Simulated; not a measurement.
# Cu4Bi4S8, r2SCAN: a self-consistent calculation at fixed positions

Program: an electronic-structure code (development build), plane waves with its own PAW datasets. The cell is a crystal's, with a point defect. It was generated, and needn't be a real material.

## Input

Lengths are in Å, energies in eV and positions fractional. Keys for the starting density, mixing and convergence are left out.

```yaml
crystal:
  lattice:
    - [5.890257, 0.036475, 0.029371]
    - [0.023257, 3.82357, -0.000631]
    - [0.069658, -0.002348, 14.441252]
  atoms:
    - { symbol: Cu, position: [0.747576, 0.749004, 0.173416] }
    - { symbol: Cu, position: [0.755683, 0.260303, 0.673221] }
    - { symbol: Cu, position: [0.242888, 0.775923, 0.323862] }
    - { symbol: Bi, position: [0.246751, 0.271092, 0.825794] }
    - { symbol: Bi, position: [0.223233, 0.251692, 0.060406] }
    - { symbol: Bi, position: [0.268334, 0.755286, 0.567855] }
    - { symbol: Bi, position: [0.723963, 0.246002, 0.436382] }
    - { symbol: Cu, position: [0.77065, 0.73415, 0.940191] }
    - { symbol: S, position: [0.628665, 0.236878, 0.098986] }
    - { symbol: S, position: [0.87452, 0.761403, 0.599664] }
    - { symbol: S, position: [0.131078, 0.228949, 0.399738] }
    - { symbol: S, position: [0.368262, 0.72556, 0.900509] }
    - { symbol: S, position: [0.135794, 0.735206, 0.179053] }
    - { symbol: S, position: [0.381698, 0.243784, 0.678997] }
    - { symbol: S, position: [0.62405, 0.731184, 0.317873] }
    - { symbol: S, position: [0.880109, 0.255388, 0.820162] }
kpoints:
  mp_grid: { grid: [3, 5, 2], shift: [0.5, 0.0, 0.5] }
magnetization:
  spin_polarized: false
scf:
  occupations: { method: fermi_dirac }
  lower_state_search: "off"
hamiltonian:
  pseudopotentials: { kind: paw }
  xc: r2scan
basis:
  ecutwfc: 500
```

## Result

- Free energy: -83413.6351 eV per cell, -5213.3522 eV per atom (its zero depends on the PAW datasets)
- Energy extrapolated to zero smearing: -83413.6137 eV per cell
- Valence electrons: 184
- k-points at the start of the run: 15
- Spin: not polarised

Electrons near each atom are the smooth valence density's integral over a sphere (radii in Å: Cu 1.40, Bi 1.40, S 1.32). The spheres may overlap, only waves up to 11 Å⁻¹ are summed, and the values aren't ionic charges.

| Atom | Electrons |
|---|---|
| Cu 1 | 18.85 |
| Cu 2 | 18.92 |
| Cu 3 | 18.96 |
| Bi 4 | 13.60 |
| Bi 5 | 12.82 |
| Bi 6 | 12.87 |
| Bi 7 | 12.78 |
| Cu 8 | 18.10 |
| S 9 | 5.44 |
| S 10 | 5.54 |
| S 11 | 5.52 |
| S 12 | 5.76 |
| S 13 | 5.49 |
| S 14 | 5.74 |
| S 15 | 5.48 |
| S 16 | 5.66 |

Long-wave Fourier components of the smooth valence density, as the integral over the cell of the density times exp(-iG·r), in electrons:

| h k l | d, Å | Re | Im |
|---|---|---|---|
| 0 0 1 | 14.441 | 2.71 | -2.14 |
| 0 0 2 | 7.220 | -5.35 | -1.80 |
| 1 0 0 | 5.890 | 2.10 | 10.2 |
| 1 0 1 | 5.472 | -4.93 | 8.22 |
| 1 0 -1 | 5.435 | 7.83 | 6.35 |
| 0 0 3 | 4.814 | 10.1 | 7.11 |
| 1 0 2 | 4.586 | 17.9 | 2.61 |
| 1 0 -2 | 4.542 | -17.5 | 1.10 |
| 0 1 0 | 3.823 | -1.19 | 12.1 |
| 1 0 3 | 3.745 | -6.35 | -3.00 |
| 1 0 -3 | 3.709 | 0.47 | -4.44 |
| 0 1 -1 | 3.696 | -42.1 | 13.9 |
| 0 1 1 | 3.696 | 33.7 | 4.63 |
| 0 0 4 | 3.610 | -31.9 | 11.8 |

This state isn't known to be the ground state.
